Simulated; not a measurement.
# Au2TmIn, PBE: a self-consistent calculation at fixed positions

Program: an electronic-structure code (development build), plane waves with its own PAW datasets. The cell is strained, with displaced atoms. It was generated, and needn't be a real material.

## Input

Lengths are in Å, energies in eV and positions fractional. Keys for the starting density, mixing and convergence are left out.

```yaml
crystal:
  lattice:
    - [0.037721, 3.393347, 3.515139]
    - [3.289189, 0.133206, 3.419654]
    - [3.369815, 3.378488, 0.05258]
  atoms:
    - { symbol: Au, position: [0.18364, 0.288792, 0.290507] }
    - { symbol: Au, position: [0.802157, 0.722078, 0.721889] }
    - { symbol: Tm, position: [0.525027, 0.427831, 0.571974], spin: 2.0 }
    - { symbol: In, position: [0.082291, 0.974062, 0.906246] }
kpoints:
  mp_grid: { grid: [5, 5, 5], shift: [0.0, 0.0, 0.0] }
magnetization:
  spin_polarized: true
scf:
  occupations: { method: tetrahedron }
hamiltonian:
  pseudopotentials: { kind: paw }
  xc: pbe
basis:
  ecutwfc: 420
```

## Result

- Free energy: -44808.4745 eV per cell, -11202.1186 eV per atom (its zero depends on the PAW datasets)
- Valence electrons: 74
- k-points at the start of the run: 63
- Spin: collinear
- Total spin moment of the cell: about 1.4 μB

Electrons near each atom are the smooth valence density's integral over a sphere (radii in Å: Au 1.40, Tm 1.40, In 1.40). The spheres may overlap, only waves up to 11 Å⁻¹ are summed, and the values aren't ionic charges. The spin moments are the program's own, from other spheres that don't overlap.

| Atom | Electrons | Spin moment, μB |
|---|---|---|
| Au 1 | 18.17 | 0.00 |
| Au 2 | 18.03 | 0.00 |
| Tm 3 | 21.18 | 1.39 |
| In 4 | 11.82 | 0.00 |

Long-wave Fourier components of the smooth valence density, as the integral over the cell of the density times exp(-iG·r), in electrons:

| h k l | d, Å | Re | Im |
|---|---|---|---|
| 1 1 1 | 3.961 | -7.34 | 4.93 |
| 1 0 0 | 3.898 | 0.51 | -1.25 |
| 0 0 1 | 3.881 | -14.5 | 13.2 |
| 0 1 0 | 3.755 | -12.8 | -6.09 |
| 1 1 0 | 3.438 | -1.64 | 1.76 |
| 1 0 1 | 3.315 | -3.32 | -9.12 |
| 0 1 1 | 3.309 | -0.49 | 7.32 |
| 2 1 1 | 2.441 | 36.7 | -5.62 |
| 1 0 -1 | 2.401 | 30.9 | -0.12 |
| 1 1 2 | 2.385 | 32.7 | -4.57 |
| 1 2 1 | 2.368 | 35.7 | 5.11 |
| 0 1 -1 | 2.336 | 31.2 | 8.17 |
| 1 -1 0 | 2.301 | 29.6 | -9.91 |
| 2 1 0 | 2.086 | -16.3 | -5.96 |

This state isn't known to be the ground state. An open f shell has many self-consistent states, and a run often ends in a higher one.
